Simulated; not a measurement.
# O8TaRb3, a composed functional: a self-consistent calculation at fixed positions

Program: an electronic-structure code (development build), plane waves with its own PAW datasets. The cell is disordered. It was generated, and needn't be a real material.

## Input

Lengths are in Å, energies in eV and positions fractional. Keys for the starting density, mixing and convergence are left out.

```yaml
crystal:
  lattice:
    - [6.48846, -0.267214, -0.568613]
    - [-0.48862, 6.231339, -0.189015]
    - [-1.608458, 0.09057, 5.770823]
  atoms:
    - { symbol: O, position: [0.640909, 0.469607, 0.717783] }
    - { symbol: O, position: [0.320111, 0.410704, 0.297204] }
    - { symbol: O, position: [0.92244, 0.652148, 0.399328] }
    - { symbol: O, position: [0.888596, 0.546591, 0.663272] }
    - { symbol: Ta, position: [0.258062, 0.509899, 0.663647] }
    - { symbol: Rb, position: [0.020628, 0.083719, 0.877631] }
    - { symbol: O, position: [0.880298, 0.930197, 0.408378] }
    - { symbol: O, position: [0.069357, 0.503662, 0.100337] }
    - { symbol: O, position: [0.049142, 0.767384, 0.201529] }
    - { symbol: O, position: [0.583468, 0.602433, 0.439841] }
    - { symbol: Rb, position: [0.649873, 0.299886, 0.143523] }
    - { symbol: Rb, position: [0.394072, 0.022881, 0.539927] }
kpoints:
  mp_grid: { grid: [3, 3, 3], shift: [0.5, 0.0, 0.5] }
magnetization:
  spin_polarized: false
scf:
  occupations: { method: fermi_dirac, width: 0.0103 }
  lower_state_search: "off"
hamiltonian:
  pseudopotentials: { kind: paw }
  xc: { exchange: slater, correlation: lda }
basis:
  ecutwfc: 420
```

## Result

- Free energy: -23609.7288 eV per cell, -1967.4774 eV per atom (its zero depends on the PAW datasets)
- Energy extrapolated to zero smearing: -23609.7270 eV per cell
- Valence electrons: 88
- k-points at the start of the run: 14
- Spin: not polarised

Electrons near each atom are the smooth valence density's integral over a sphere (radii in Å: O 0.95, Ta 1.40, Rb 1.40). The spheres may overlap, only waves up to 11 Å⁻¹ are summed, and the values aren't ionic charges.

| Atom | Electrons |
|---|---|
| O 1 | 5.36 |
| O 2 | 5.34 |
| O 3 | 5.31 |
| O 4 | 5.36 |
| Ta 5 | 10.66 |
| Rb 6 | 7.48 |
| O 7 | 5.30 |
| O 8 | 5.27 |
| O 9 | 5.31 |
| O 10 | 5.26 |
| Rb 11 | 7.49 |
| Rb 12 | 7.48 |

Long-wave Fourier components of the smooth valence density, as the integral over the cell of the density times exp(-iG·r), in electrons:

| h k l | d, Å | Re | Im |
|---|---|---|---|
| 0 1 0 | 6.207 | -22.7 | 2.75 |
| 1 0 0 | 6.057 | 9.74 | -2.02 |
| 0 0 1 | 5.605 | -16.4 | -2.10 |
| 1 0 -1 | 5.112 | 5.44 | 3.29 |
| 1 -1 0 | 4.624 | 5.73 | -9.96 |
| 0 1 -1 | 4.237 | 0.06 | -8.05 |
| 1 1 0 | 4.094 | 1.55 | 12.9 |
| 1 -1 -1 | 4.087 | -0.85 | 2.02 |
| 0 1 1 | 4.086 | 8.45 | -13.9 |
| 1 1 -1 | 3.818 | -5.25 | -1.41 |
| 1 0 1 | 3.537 | 9.60 | -3.68 |
| 1 -1 1 | 3.205 | -11.1 | 2.54 |
| 2 0 -1 | 3.175 | 6.16 | -10.7 |
| 0 2 0 | 3.103 | 21.5 | -3.84 |

This state isn't known to be the ground state.
